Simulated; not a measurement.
# H2Ba, PBE: a self-consistent calculation at fixed positions

Program: an electronic-structure code (development build), plane waves with its own PAW datasets. The cell is a known structure type with other elements put in, then strained and with its atoms displaced. It was generated, and needn't be a real material.

## Input

Lengths are in Å, energies in eV and positions fractional. Keys for the starting density, mixing and convergence are left out.

```yaml
crystal:
  lattice:
    - [-0.015123, 2.627573, 2.46079]
    - [2.439249, -0.003494, 2.449161]
    - [2.358866, 2.535561, 0.076889]
  atoms:
    - { symbol: H, position: [0.243711, 0.257298, 0.251955] }
    - { symbol: H, position: [0.749499, 0.75905, 0.784249] }
    - { symbol: Ba, position: [0.011918, 0.957068, 0.988586] }
kpoints:
  mp_grid: { grid: [6, 6, 6], shift: [0.0, 0.0, 0.5] }
magnetization:
  spin_polarized: false
scf:
  occupations: { method: fermi_dirac, width: 0.0162 }
  lower_state_search: "off"
hamiltonian:
  pseudopotentials: { kind: paw }
  xc: pbe
basis:
  ecutwfc: 420
```

## Result

- Free energy: -5978.3806 eV per cell, -1992.7935 eV per atom (its zero depends on the PAW datasets)
- Energy extrapolated to zero smearing: -5978.3802 eV per cell
- Valence electrons: 12
- k-points at the start of the run: 108
- Spin: not polarised

Electrons near each atom are the smooth valence density's integral over a sphere (radii in Å: H 0.66, Ba 1.40). The spheres may overlap, only waves up to 11 Å⁻¹ are summed, and the values aren't ionic charges.

| Atom | Electrons |
|---|---|
| H 1 | 0.80 |
| H 2 | 0.80 |
| Ba 3 | 7.87 |

Long-wave Fourier components of the smooth valence density, as its integral over the cell times exp(-iG·r), in electrons:

| h k l | d, Å | Re | Im |
|---|---|---|---|
| 1 0 0 | 2.887 | 3.25 | -0.24 |
| 0 1 0 | 2.875 | 3.11 | 0.84 |
| 1 1 1 | 2.869 | 2.92 | 0.85 |
| 0 0 1 | 2.751 | 3.09 | 0.18 |
| 1 0 1 | 2.581 | 0.98 | 0.12 |
| 1 1 0 | 2.415 | 0.60 | 0.42 |
| 0 1 1 | 2.405 | 0.52 | 0.86 |
| 2 1 1 | 1.796 | 1.30 | -0.02 |
| 1 -1 0 | 1.794 | 1.29 | -0.07 |
| 0 1 -1 | 1.732 | 1.09 | 0.09 |
| 1 2 1 | 1.728 | 1.03 | -0.03 |
| 1 1 2 | 1.726 | 1.02 | -0.13 |
| 1 0 -1 | 1.681 | 0.92 | 0.08 |
| 2 0 1 | 1.565 | -0.21 | 0.00 |

This state isn't known to be the ground state.
